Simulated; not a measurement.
# Al2B2O6, PBE: a self-consistent calculation at fixed positions

Program: an electronic-structure code (development build), plane waves with its own PAW datasets. The cell is strained, with displaced atoms. It was generated, and needn't be a real material.

## Input

Lengths are in Å, energies in eV and positions fractional. Keys for the starting density, mixing and convergence are left out.

```yaml
crystal:
  lattice:
    - [4.561119, -0.095147, -0.038429]
    - [-2.362959, 3.86468, 0.06268]
    - [-2.347469, 1.371458, 4.441287]
  atoms:
    - { symbol: Al, position: [0.006396, 0.015226, 0.999268] }
    - { symbol: Al, position: [0.478225, 0.493197, 0.472686] }
    - { symbol: B, position: [0.250717, 0.761001, 0.748337] }
    - { symbol: B, position: [0.752091, 0.265107, 0.236984] }
    - { symbol: O, position: [0.954545, 0.773367, 0.746804] }
    - { symbol: O, position: [0.252976, 0.427712, 0.767006] }
    - { symbol: O, position: [0.565721, 0.068313, 0.757175] }
    - { symbol: O, position: [0.078381, 0.27583, 0.227867] }
    - { symbol: O, position: [0.777262, 0.549673, 0.262221] }
    - { symbol: O, position: [0.435412, 0.943983, 0.247916] }
kpoints:
  mp_grid: { grid: [5, 5, 4], shift: [0.5, 0.0, 0.0] }
magnetization:
  spin_polarized: false
scf:
  occupations: { method: gaussian, width: 0.2387 }
  lower_state_search: "off"
hamiltonian:
  pseudopotentials: { kind: paw }
  xc: pbe
basis:
  ecutwfc: 420
```

## Result

- Free energy: -4802.1448 eV per cell, -480.2145 eV per atom (its zero depends on the PAW datasets)
- Energy extrapolated to zero smearing: -4802.1448 eV per cell
- Valence electrons: 48
- k-points at the start of the run: 51
- Spin: not polarised

Electrons near each atom are the smooth valence density's integral over a sphere (radii in Å: Al 1.40, B 1.15, O 0.95). The spheres may overlap, only waves up to 11 Å⁻¹ are summed, and the values aren't ionic charges.

| Atom | Electrons |
|---|---|
| Al 1 | 4.24 |
| Al 2 | 3.74 |
| B 3 | 5.07 |
| B 4 | 5.25 |
| O 5 | 5.96 |
| O 6 | 5.95 |
| O 7 | 6.02 |
| O 8 | 6.00 |
| O 9 | 6.06 |
| O 10 | 6.00 |

Long-wave Fourier components of the smooth valence density, as its integral over the cell times exp(-iG·r), in electrons:

| h k l | d, Å | Re | Im |
|---|---|---|---|
| 0 0 1 | 4.406 | 1.27 | -0.10 |
| 1 -1 -1 | 3.845 | 0.36 | -0.37 |
| 1 0 0 | 3.686 | 0.83 | -1.21 |
| 0 1 0 | 3.643 | -0.11 | -1.15 |
| 1 -1 0 | 3.375 | -4.57 | -0.72 |
| 0 1 1 | 3.336 | -3.63 | 0.61 |
| 1 0 -1 | 3.325 | -3.28 | -0.64 |
| 1 -1 -2 | 2.578 | 4.17 | 0.86 |
| 1 0 1 | 2.502 | 3.78 | -1.25 |
| 0 1 -1 | 2.470 | 3.67 | -2.50 |
| 2 -1 -1 | 2.279 | -7.78 | 0.88 |
| 1 -2 -1 | 2.261 | -10.0 | 0.39 |
| 0 0 2 | 2.203 | -22.0 | 0.33 |
| 0 1 2 | 2.196 | -0.55 | -0.32 |

This state isn't known to be the ground state.
